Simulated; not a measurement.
# Se4Pd6K2, PBE with spin-orbit coupling: a self-consistent calculation at fixed positions

Program: an electronic-structure code (development build), plane waves with its own PAW datasets. The cell is a known structure type with other elements put in, then strained and with its atoms displaced. It was generated, and needn't be a real material.

## Input

Lengths are in Å, energies in eV and positions fractional. Keys for the starting density, mixing and convergence are left out.

```yaml
crystal:
  lattice:
    - [0.05917, 4.114309, 0.023737]
    - [7.734987, -1.945203, 0.11675]
    - [3.138228, 0.002456, -7.760321]
  atoms:
    - { symbol: Se, position: [0.179372, 0.398918, 0.319775] }
    - { symbol: Se, position: [0.789184, 0.612928, 0.690934] }
    - { symbol: Se, position: [0.544345, 0.064475, 0.747905] }
    - { symbol: Se, position: [0.467201, 0.944101, 0.258684] }
    - { symbol: Pd, position: [0.082712, 0.126331, 0.597563] }
    - { symbol: Pd, position: [0.919933, 0.871039, 0.411942] }
    - { symbol: Pd, position: [0.290612, 0.619452, 0.4584] }
    - { symbol: Pd, position: [0.698376, 0.389217, 0.563077] }
    - { symbol: Pd, position: [0.445015, 0.835636, 0.605997] }
    - { symbol: Pd, position: [0.580643, 0.16677, 0.39538] }
    - { symbol: K, position: [0.133231, 0.265995, 0.947289] }
    - { symbol: K, position: [0.856227, 0.706915, 0.041778] }
kpoints:
  mp_grid: { grid: [5, 3, 3], shift: [0.0, 0.5, 0.0] }
magnetization:
  noncollinear: true
  spin_orbit: true
scf:
  occupations: { method: fermi_dirac }
hamiltonian:
  pseudopotentials: { kind: paw_fr }
  xc: pbe
basis:
  ecutwfc: 420
```

## Result

- Free energy: -66804.8455 eV per cell, -5567.0705 eV per atom (its zero depends on the PAW datasets)
- Energy extrapolated to zero smearing: -66804.6884 eV per cell
- Valence electrons: 190
- k-points at the start of the run: 23
- Spin: spinor wavefunctions, with every site's spin moment under 0.01 μB

Electrons near each atom are the smooth valence density's integral over a sphere (radii in Å: Se 1.40, Pd 1.40, K 1.40). The spheres may overlap, only waves up to 11 Å⁻¹ are summed, and the values aren't ionic charges.

| Atom | Electrons |
|---|---|
| Se 1 | 15.17 |
| Se 2 | 15.29 |
| Se 3 | 15.42 |
| Se 4 | 15.42 |
| Pd 5 | 17.64 |
| Pd 6 | 17.69 |
| Pd 7 | 17.60 |
| Pd 8 | 17.55 |
| Pd 9 | 17.72 |
| Pd 10 | 17.59 |
| K 11 | 7.82 |
| K 12 | 7.83 |

Long-wave Fourier components of the smooth valence density, as its integral over the cell times exp(-iG·r), in electrons:

| h k l | d, Å | Re | Im |
|---|---|---|---|
| 0 0 1 | 7.811 | -83.7 | 4.04 |
| 0 1 0 | 7.244 | 16.5 | 0.60 |
| 0 1 1 | 6.632 | -2.48 | -2.07 |
| 0 1 -1 | 4.557 | -3.64 | -0.86 |
| 0 1 2 | 4.110 | -5.74 | 4.47 |
| 1 0 0 | 3.989 | -16.9 | 3.56 |
| 1 -1 0 | 3.925 | -16.7 | 1.42 |
| 0 0 2 | 3.905 | 6.76 | -0.73 |
| 0 2 1 | 3.858 | 24.3 | -4.55 |
| 1 0 1 | 3.687 | -6.90 | -2.31 |
| 1 -1 -1 | 3.669 | -4.52 | -6.69 |
| 0 2 0 | 3.622 | 1.83 | -3.22 |
| 1 0 -1 | 3.432 | 28.9 | 2.23 |
| 1 -1 1 | 3.365 | 25.8 | 2.03 |

This state isn't known to be the ground state.
